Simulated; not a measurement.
# Nb5Pd4P4, PBE: a self-consistent calculation at fixed positions

Program: an electronic-structure code (development build), plane waves with its own PAW datasets. The cell is a known structure type with other elements put in, then strained and with its atoms displaced. It was generated, and needn't be a real material.

## Input

Lengths are in Å, energies in eV and positions fractional. Keys for the starting density, mixing and convergence are left out.

```yaml
crystal:
  lattice:
    - [0.000165, -0.024131, 3.635086]
    - [5.1267, -5.115741, 1.851772]
    - [5.20816, 5.197367, -1.851307]
  atoms:
    - { symbol: Nb, position: [0.47086, 0.996616, 0.972614] }
    - { symbol: Nb, position: [0.180344, 0.067686, 0.332303] }
    - { symbol: Nb, position: [0.158951, 0.670869, 0.05685] }
    - { symbol: Nb, position: [0.87462, 0.926859, 0.646637] }
    - { symbol: Nb, position: [0.786664, 0.350951, 0.933021] }
    - { symbol: Pd, position: [0.369049, 0.688567, 0.477347] }
    - { symbol: Pd, position: [0.089336, 0.501344, 0.71255] }
    - { symbol: Pd, position: [0.643121, 0.298643, 0.539411] }
    - { symbol: Pd, position: [0.909651, 0.480531, 0.294169] }
    - { symbol: P, position: [0.278154, 0.210031, 0.690496] }
    - { symbol: P, position: [0.451399, 0.29111, 0.220279] }
    - { symbol: P, position: [0.746528, 0.816143, 0.323201] }
    - { symbol: P, position: [0.508257, 0.694758, 0.787139] }
kpoints:
  mp_grid: { grid: [5, 3, 3], shift: [0.0, 0.0, 0.0] }
magnetization:
  spin_polarized: false
scf:
  occupations: { method: fermi_dirac }
  lower_state_search: "off"
hamiltonian:
  pseudopotentials: { kind: paw }
  xc: pbe
basis:
  ecutwfc: 420
```

## Result

- Free energy: -53682.3013 eV per cell, -4129.4078 eV per atom (its zero depends on the PAW datasets)
- Energy extrapolated to zero smearing: -53682.2023 eV per cell
- Valence electrons: 157
- k-points at the start of the run: 23
- Spin: not polarised

Electrons near each atom are the smooth valence density's integral over a sphere (radii in Å: Nb 1.40, Pd 1.40, P 1.39). The spheres may overlap, only waves up to 11 Å⁻¹ are summed, and the values aren't ionic charges.

| Atom | Electrons |
|---|---|
| Nb 1 | 11.31 |
| Nb 2 | 11.49 |
| Nb 3 | 11.28 |
| Nb 4 | 11.45 |
| Nb 5 | 11.37 |
| Pd 6 | 17.90 |
| Pd 7 | 18.10 |
| Pd 8 | 18.02 |
| Pd 9 | 17.78 |
| P 10 | 5.72 |
| P 11 | 5.21 |
| P 12 | 5.28 |
| P 13 | 5.35 |

Long-wave Fourier components of the smooth valence density, as its integral over the cell times exp(-iG·r), in electrons:

| h k l | d, Å | Re | Im |
|---|---|---|---|
| 0 0 1 | 7.349 | -22.6 | 3.81 |
| 0 1 0 | 7.234 | -24.1 | -1.23 |
| 0 1 1 | 5.167 | 8.81 | -0.12 |
| 0 1 -1 | 5.144 | 4.07 | 2.14 |
| 0 0 2 | 3.675 | 6.48 | 1.64 |
| 0 2 0 | 3.617 | 9.60 | 3.30 |
| 1 1 -1 | 3.442 | 1.36 | -3.12 |
| 1 1 0 | 3.429 | 3.13 | -1.49 |
| 1 0 -1 | 3.429 | 6.07 | 0.07 |
| 1 0 0 | 3.413 | 7.18 | -1.79 |
| 0 1 2 | 3.282 | 12.0 | 4.90 |
| 0 1 -2 | 3.270 | 8.25 | 3.35 |
| 0 2 1 | 3.251 | -0.41 | 0.70 |
| 0 2 -1 | 3.239 | 19.2 | 0.47 |

This state isn't known to be the ground state.
